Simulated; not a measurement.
# Ho6Sm2Bi4, PBE +U: a self-consistent calculation at fixed positions

Program: an electronic-structure code (development build), plane waves with its own PAW datasets. The cell is a known structure type with other elements put in, at an estimated volume. It was generated, and needn't be a real material.

## Input

Lengths are in Å, energies in eV and positions fractional. Keys for the starting density, mixing and convergence are left out.

```yaml
crystal:
  lattice:
    - [2.56643078, 4.44518488, 0.0]
    - [-2.56643078, 4.44518488, 0.0]
    - [0.0, 0.0, 16.3536288]
  atoms:
    - { symbol: Ho, position: [0.3333, 0.3334, 0.322] }
    - { symbol: Ho, position: [0.3333, 0.3334, 0.822] }
    - { symbol: Ho, position: [0.6667, 0.6666, 0.178] }
    - { symbol: Ho, position: [0.6667, 0.6666, 0.678] }
    - { symbol: Ho, position: [0.0, 0.0, 0.25] }
    - { symbol: Ho, position: [0.0, 0.0, 0.75] }
    - { symbol: Sm, position: [0.0, 0.0, 0.0] }
    - { symbol: Sm, position: [0.0, 0.0, 0.5] }
    - { symbol: Bi, position: [0.3333, 0.3334, 0.126095] }
    - { symbol: Bi, position: [0.3333, 0.3334, 0.626095] }
    - { symbol: Bi, position: [0.6667, 0.6666, 0.373905] }
    - { symbol: Bi, position: [0.6667, 0.6666, 0.873905] }
kpoints:
  mp_grid: { grid: [4, 4, 2], shift: [0.0, 0.0, 0.0] }
magnetization:
  spin_polarized: true
scf:
  occupations: { method: fermi_dirac }
hamiltonian:
  pseudopotentials: { kind: paw }
  xc: pbe
  hubbard:
    projectors: all-electron-ortho-atomic
    sites:
      - { species: Ho, l: f, u_eff: 3.46 }
      - { species: Sm, l: f, u_eff: 3.2 }
basis:
  ecutwfc: 420
```

## Result

- Free energy: -133992.9193 eV per cell, -11166.0766 eV per atom (its zero depends on the PAW datasets)
- Energy extrapolated to zero smearing: -133992.7323 eV per cell
- Valence electrons: 218
- k-points at the start of the run: 20 (the crystal's symmetry wasn't imposed)
- Spin: collinear

Electrons near each atom are the smooth valence density's integral over a sphere (radii in Å: Ho 1.40, Sm 1.40, Bi 1.40). The spheres may overlap, only waves up to 11 Å⁻¹ are summed, and the values aren't ionic charges. The spin moments are the program's own, from other spheres that don't overlap.

| Atom | Electrons | Spin moment, μB |
|---|---|---|
| Ho 1 | 19.12 | 3.19 |
| Ho 2 | 19.12 | 3.19 |
| Ho 3 | 19.12 | 3.19 |
| Ho 4 | 19.12 | 3.19 |
| Ho 5 | 19.11 | 3.17 |
| Ho 6 | 19.11 | 3.17 |
| Sm 7 | 13.74 | 6.02 |
| Sm 8 | 13.74 | 6.02 |
| Bi 9 | 13.04 | -0.04 |
| Bi 10 | 13.04 | -0.04 |
| Bi 11 | 13.04 | -0.04 |
| Bi 12 | 13.04 | -0.04 |

Long-wave Fourier components of the smooth valence density, as its integral over the cell times exp(-iG·r), in electrons:

| h k l | d, Å | Re | Im |
|---|---|---|---|
| 0 0 2 | 8.177 | -59.2 | 0.00 |
| 0 1 0 | 4.445 | 1.30 | 0.00 |
| 1 0 0 | 4.445 | 1.36 | 0.00 |
| 1 1 0 | 4.445 | 1.36 | 0.00 |
| 0 0 4 | 4.088 | -2.24 | 0.00 |
| 0 1 2 | 3.905 | 18.0 | 0.00 |
| 0 1 -2 | 3.905 | 1.84 | 0.00 |
| 1 0 2 | 3.905 | 18.0 | 0.00 |
| 1 0 -2 | 3.905 | 1.81 | 0.00 |
| 1 1 2 | 3.905 | 1.81 | 0.00 |
| 1 1 -2 | 3.905 | 18.0 | 0.00 |
| 0 1 4 | 3.009 | 22.0 | 0.00 |
| 0 1 -4 | 3.009 | 113 | 0.00 |
| 1 0 4 | 3.009 | 21.9 | 0.00 |

This state isn't known to be the ground state. An open f shell has many self-consistent states, and a run often ends in a higher one.
